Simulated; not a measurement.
# TeAg2Br6, PBE: a self-consistent calculation at fixed positions

Program: an electronic-structure code (development build), plane waves with its own PAW datasets. The cell is a known structure type with other elements put in, then strained and with its atoms displaced. It was generated, and needn't be a real material.

## Input

Lengths are in Å, energies in eV and positions fractional. Keys for the starting density, mixing and convergence are left out.

```yaml
crystal:
  lattice:
    - [0.038385, 5.124965, 5.147009]
    - [5.147076, 0.048133, 5.137261]
    - [5.065092, 5.033232, 0.130117]
  atoms:
    - { symbol: Te, position: [0.976578, 0.999092, 0.998968] }
    - { symbol: Ag, position: [0.244454, 0.238136, 0.264256] }
    - { symbol: Ag, position: [0.739182, 0.774522, 0.758915] }
    - { symbol: Br, position: [0.733192, 0.276237, 0.248231] }
    - { symbol: Br, position: [0.247665, 0.759065, 0.27304] }
    - { symbol: Br, position: [0.247481, 0.754647, 0.784334] }
    - { symbol: Br, position: [0.75124, 0.257692, 0.766983] }
    - { symbol: Br, position: [0.292025, 0.197227, 0.752088] }
    - { symbol: Br, position: [0.765078, 0.749429, 0.25527] }
kpoints:
  mp_grid: { grid: [3, 3, 3], shift: [0.5, 0.0, 0.5] }
magnetization:
  spin_polarized: false
scf:
  occupations: { method: fermi_dirac, width: 0.0802 }
  lower_state_search: "off"
hamiltonian:
  pseudopotentials: { kind: paw }
  xc: pbe
basis:
  ecutwfc: 420
```

## Result

- Free energy: -38858.6087 eV per cell, -4317.6232 eV per atom (its zero depends on the PAW datasets)
- Energy extrapolated to zero smearing: -38858.6031 eV per cell
- Valence electrons: 96
- k-points at the start of the run: 14
- Spin: not polarised

Electrons near each atom are the smooth valence density's integral over a sphere (radii in Å: Te 1.40, Ag 1.40, Br 1.40). The spheres may overlap, only waves up to 11 Å⁻¹ are summed, and the values aren't ionic charges.

| Atom | Electrons |
|---|---|
| Te 1 | 14.40 |
| Ag 2 | 17.64 |
| Ag 3 | 17.65 |
| Br 4 | 6.06 |
| Br 5 | 6.04 |
| Br 6 | 6.21 |
| Br 7 | 6.23 |
| Br 8 | 6.08 |
| Br 9 | 6.22 |

Long-wave Fourier components of the smooth valence density, as its integral over the cell times exp(-iG·r), in electrons:

| h k l | d, Å | Re | Im |
|---|---|---|---|
| 1 1 1 | 5.941 | 12.4 | 1.79 |
| 1 0 0 | 5.881 | 11.4 | 1.92 |
| 0 1 0 | 5.865 | 18.3 | 0.27 |
| 0 0 1 | 5.741 | 13.6 | -0.12 |
| 0 1 1 | 5.086 | -9.20 | 5.45 |
| 1 1 0 | 5.074 | -9.28 | 0.81 |
| 1 0 1 | 5.053 | -9.74 | 1.42 |
| 1 2 1 | 3.636 | 30.8 | -1.96 |
| 2 1 1 | 3.631 | 30.9 | 5.33 |
| 1 -1 0 | 3.601 | 30.1 | -0.04 |
| 1 1 2 | 3.568 | 31.3 | 1.54 |
| 1 0 -1 | 3.550 | 30.8 | 5.89 |
| 0 1 -1 | 3.532 | 30.8 | -0.99 |
| 2 2 1 | 3.101 | 13.0 | 2.60 |

This state isn't known to be the ground state.
